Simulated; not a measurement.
# Ag3Ca3Te6, PBE: a self-consistent calculation at fixed positions

Program: an electronic-structure code (development build), plane waves with its own PAW datasets. The cell is a known structure type with other elements put in, at an estimated volume. It was generated, and needn't be a real material.

## Input

Lengths are in Å, energies in eV and positions fractional. Keys for the starting density, mixing and convergence are left out.

```yaml
crystal:
  lattice:
    - [2.215123, 3.836704, 0.0]
    - [-2.215123, 3.836704, 0.0]
    - [0.0, 0.0, 20.574664]
  atoms:
    - { symbol: Ag, position: [0.0, 0.0, 0.5] }
    - { symbol: Ag, position: [0.33333, 0.33334, 0.66667] }
    - { symbol: Ag, position: [0.66667, 0.66666, 0.33333] }
    - { symbol: Ca, position: [0.0, 0.0, 0.0] }
    - { symbol: Ca, position: [0.33333, 0.33334, 0.163] }
    - { symbol: Ca, position: [0.66667, 0.66666, 0.837] }
    - { symbol: Te, position: [0.0, 0.0, 0.25] }
    - { symbol: Te, position: [0.0, 0.0, 0.75] }
    - { symbol: Te, position: [0.33333, 0.33334, 0.417] }
    - { symbol: Te, position: [0.66667, 0.66666, 0.583] }
    - { symbol: Te, position: [0.33333, 0.33334, 0.917] }
    - { symbol: Te, position: [0.66667, 0.66666, 0.083] }
kpoints:
  mp_grid: { grid: [5, 5, 1], shift: [0.0, 0.0, 0.5] }
magnetization:
  spin_polarized: false
scf:
  occupations: { method: fermi_dirac }
  lower_state_search: "off"
hamiltonian:
  pseudopotentials: { kind: paw }
  xc: pbe
basis:
  ecutwfc: 420
```

## Result

- Free energy: -70110.6031 eV per cell, -5842.5503 eV per atom (its zero depends on the PAW datasets)
- Energy extrapolated to zero smearing: -70110.5141 eV per cell
- Valence electrons: 183
- k-points at the start of the run: 5
- Spin: not polarised

Electrons near each atom are the smooth valence density's integral over a sphere (radii in Å: Ag 1.40, Ca 1.40, Te 1.40). The spheres may overlap, only waves up to 11 Å⁻¹ are summed, and the values aren't ionic charges.

| Atom | Electrons |
|---|---|
| Ag 1 | 17.85 |
| Ag 2 | 17.84 |
| Ag 3 | 17.84 |
| Ca 4 | 8.48 |
| Ca 5 | 8.47 |
| Ca 6 | 8.47 |
| Te 7 | 14.12 |
| Te 8 | 14.12 |
| Te 9 | 13.92 |
| Te 10 | 13.92 |
| Te 11 | 14.31 |
| Te 12 | 14.31 |

Long-wave Fourier components of the smooth valence density, as its integral over the cell times exp(-iG·r), in electrons:

| h k l | d, Å | Re | Im |
|---|---|---|---|
| 0 0 1 | 20.575 | -17.6 | 0.00 |
| 0 0 2 | 10.287 | 0.91 | 0.00 |
| 0 0 3 | 6.858 | 8.85 | 0.00 |
| 0 0 4 | 5.144 | -0.72 | 0.00 |
| 0 0 5 | 4.115 | -17.8 | 0.00 |
| 0 1 0 | 3.837 | 0.04 | 0.00 |
| 1 0 0 | 3.837 | 0.04 | 0.00 |
| 1 1 0 | 3.837 | 0.04 | 0.00 |
| 0 1 1 | 3.772 | 7.91 | 0.00 |
| 0 1 -1 | 3.772 | -16.3 | 0.00 |
| 1 0 1 | 3.772 | 7.91 | 0.00 |
| 1 0 -1 | 3.772 | -16.3 | 0.00 |
| 1 1 1 | 3.772 | -16.3 | 0.00 |
| 1 1 -1 | 3.772 | 7.91 | 0.00 |

This state isn't known to be the ground state.
